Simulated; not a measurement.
# Cd2Sb2Ca, PBE: a self-consistent calculation at fixed positions

Program: an electronic-structure code (development build), plane waves with its own PAW datasets. The cell is strained, with displaced atoms. It was generated, and needn't be a real material.

## Input

Lengths are in Å, energies in eV and positions fractional. Keys for the starting density, mixing and convergence are left out.

```yaml
crystal:
  lattice:
    - [2.277608, 4.069925, -0.011902]
    - [-2.291342, 4.077854, -0.043103]
    - [0.050986, -0.051894, 7.680086]
  atoms:
    - { symbol: Cd, position: [0.331001, 0.337483, 0.627924] }
    - { symbol: Cd, position: [0.657171, 0.673553, 0.367806] }
    - { symbol: Sb, position: [0.323933, 0.343269, 0.236531] }
    - { symbol: Sb, position: [0.65866, 0.666853, 0.764144] }
    - { symbol: Ca, position: [0.003908, 0.99821, 0.986813] }
kpoints:
  mp_grid: { grid: [5, 5, 3], shift: [0.0, 0.0, 0.5] }
magnetization:
  spin_polarized: false
scf:
  occupations: { method: fermi_dirac, width: 0.0299 }
  lower_state_search: "off"
hamiltonian:
  pseudopotentials: { kind: paw }
  xc: pbe
basis:
  ecutwfc: 420
```

## Result

- Free energy: -31296.9904 eV per cell, -6259.3981 eV per atom (its zero depends on the PAW datasets)
- Energy extrapolated to zero smearing: -31296.9903 eV per cell
- Valence electrons: 80
- k-points at the start of the run: 38
- Spin: not polarised

Electrons near each atom are the smooth valence density's integral over a sphere (radii in Å: Cd 1.40, Sb 1.40, Ca 1.40). The spheres may overlap, only waves up to 11 Å⁻¹ are summed, and the values aren't ionic charges.

| Atom | Electrons |
|---|---|
| Cd 1 | 18.71 |
| Cd 2 | 18.72 |
| Sb 3 | 13.21 |
| Sb 4 | 13.24 |
| Ca 5 | 8.40 |

Long-wave Fourier components of the smooth valence density, as its integral over the cell times exp(-iG·r), in electrons:

| h k l | d, Å | Re | Im |
|---|---|---|---|
| 0 0 1 | 7.679 | -14.3 | 0.37 |
| 1 1 0 | 4.074 | -19.1 | -0.38 |
| 0 1 0 | 3.990 | -20.1 | 0.99 |
| 1 0 0 | 3.979 | -20.3 | -1.36 |
| 0 0 2 | 3.840 | -16.4 | 1.16 |
| 1 1 -1 | 3.619 | 16.6 | -1.41 |
| 1 1 1 | 3.579 | 14.3 | 0.64 |
| 0 1 -1 | 3.568 | 13.7 | -0.50 |
| 1 0 1 | 3.541 | 16.9 | 0.86 |
| 1 0 -1 | 3.526 | 14.8 | 0.08 |
| 0 1 1 | 3.515 | 17.0 | 0.60 |
| 1 1 -2 | 2.813 | -11.0 | -0.28 |
| 0 1 -2 | 2.792 | 39.3 | -2.54 |
| 1 1 2 | 2.775 | 38.4 | 1.67 |

This state isn't known to be the ground state.
